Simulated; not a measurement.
# La4Ni4O12, PBE +U: a self-consistent calculation at fixed positions

Program: an electronic-structure code (development build), plane waves with its own PAW datasets. The cell matches entry 2104129 of the Crystallography Open Database, at 0.974 times its volume per atom.

## Input

Lengths are in Å, energies in eV and positions fractional. Keys for the starting density, mixing and convergence are left out.

```yaml
crystal:
  lattice:
    - [2.70416202, -1.56124827, 8.68541492]
    - [-2.70416202, 1.56124827, 4.34270746]
    - [2.70416202, 4.68374481, 0.0]
  atoms:
    - { symbol: La, position: [0.25, 0.25, 0.0], spin: 0.0 }
    - { symbol: La, position: [0.75, 0.25, 0.5], spin: 0.0 }
    - { symbol: La, position: [0.25, 0.75, 0.5], spin: 0.0 }
    - { symbol: La, position: [0.75, 0.75, 0.0], spin: 0.0 }
    - { symbol: Ni, position: [0.0, 0.0, 0.0], spin: 2.0 }
    - { symbol: Ni, position: [0.5, 0.0, 0.5], spin: 2.0 }
    - { symbol: Ni, position: [0.0, 0.5, 0.5], spin: -2.0 }
    - { symbol: Ni, position: [0.5, 0.5, 0.0], spin: -2.0 }
    - { symbol: O, position: [0.02505, 0.6999, 0.77505], spin: 0.0 }
    - { symbol: O, position: [0.52505, 0.6999, 0.27505], spin: 0.0 }
    - { symbol: O, position: [0.47495, 0.8001, 0.77505], spin: 0.0 }
    - { symbol: O, position: [0.97495, 0.8001, 0.27505], spin: 0.0 }
    - { symbol: O, position: [0.25, 0.25, 0.4499], spin: 0.0 }
    - { symbol: O, position: [0.75, 0.25, 0.9499], spin: 0.0 }
    - { symbol: O, position: [0.47495, 0.3001, 0.72495], spin: 0.0 }
    - { symbol: O, position: [0.97495, 0.3001, 0.22495], spin: 0.0 }
    - { symbol: O, position: [0.02505, 0.1999, 0.72495], spin: 0.0 }
    - { symbol: O, position: [0.52505, 0.1999, 0.22495], spin: 0.0 }
    - { symbol: O, position: [0.25, 0.75, 0.0501], spin: 0.0 }
    - { symbol: O, position: [0.75, 0.75, 0.5501], spin: 0.0 }
kpoints:
  mp_grid: { grid: [3, 4, 4], shift: [0.5, 0.0, 0.5] }
magnetization:
  spin_polarized: true
scf:
  occupations: { method: fermi_dirac }
hamiltonian:
  pseudopotentials: { kind: paw }
  xc: pbe
  hubbard: { projectors: atomic, sites: [{ species: Ni, l: d, u_eff: 3.09 }] }
basis:
  ecutwfc: 420
```

## Result

- Free energy: -55176.3628 eV per cell, -2758.8181 eV per atom (its zero depends on the PAW datasets)
- Energy extrapolated to zero smearing: -55176.3178 eV per cell
- Valence electrons: 188
- k-points at the start of the run: 24
- Spin: collinear
- Total spin moment of the cell: about -4.0 μB

Electrons near each atom are the smooth valence density's integral over a sphere (radii in Å: La 1.40, Ni 1.38, O 0.95). The spheres may overlap, only waves up to 11 Å⁻¹ are summed, and the values aren't ionic charges. The spin moments are the program's own, from other spheres that don't overlap.

| Atom | Electrons | Spin moment, μB |
|---|---|---|
| La 1 | 8.25 | 0.00 |
| La 2 | 8.25 | 0.00 |
| La 3 | 8.25 | 0.00 |
| La 4 | 8.25 | 0.00 |
| Ni 5 | 18.69 | -0.96 |
| Ni 6 | 18.69 | -0.96 |
| Ni 7 | 18.69 | -0.96 |
| Ni 8 | 18.69 | -0.96 |
| O 9 | 5.70 | 0.00 |
| O 10 | 5.70 | 0.00 |
| O 11 | 5.70 | 0.00 |
| O 12 | 5.70 | 0.00 |
| O 13 | 5.70 | 0.01 |
| O 14 | 5.70 | 0.01 |
| O 15 | 5.70 | 0.00 |
| O 16 | 5.70 | 0.00 |
| O 17 | 5.70 | 0.00 |
| O 18 | 5.70 | 0.00 |
| O 19 | 5.70 | 0.01 |
| O 20 | 5.70 | 0.01 |

Long-wave Fourier components of the smooth valence density, as its integral over the cell times exp(-iG·r), in electrons:

| h k l | d, Å | Re | Im |
|---|---|---|---|
| 1 1 -1 | 3.803 | 54.6 | 0.00 |
| 2 0 0 | 3.803 | 54.6 | 0.00 |
| 1 1 1 | 3.803 | 54.6 | 0.00 |
| 1 -1 1 | 2.704 | 45.9 | 0.00 |
| 0 0 2 | 2.704 | 45.9 | 0.00 |
| 1 -1 -1 | 2.704 | 45.9 | 0.00 |
| 2 2 0 | 2.674 | 48.7 | 0.00 |
| 3 1 1 | 2.674 | 48.7 | 0.00 |
| 3 1 -1 | 2.674 | 48.7 | 0.00 |
| 1 2 -1 | 2.296 | -17.5 | 0.00 |
| 3 0 1 | 2.296 | 17.5 | 0.00 |
| 1 2 1 | 2.296 | 17.5 | 0.00 |
| 2 1 2 | 2.296 | -17.5 | 0.00 |
| 2 1 -2 | 2.296 | 17.5 | 0.00 |

This state isn't known to be the ground state.
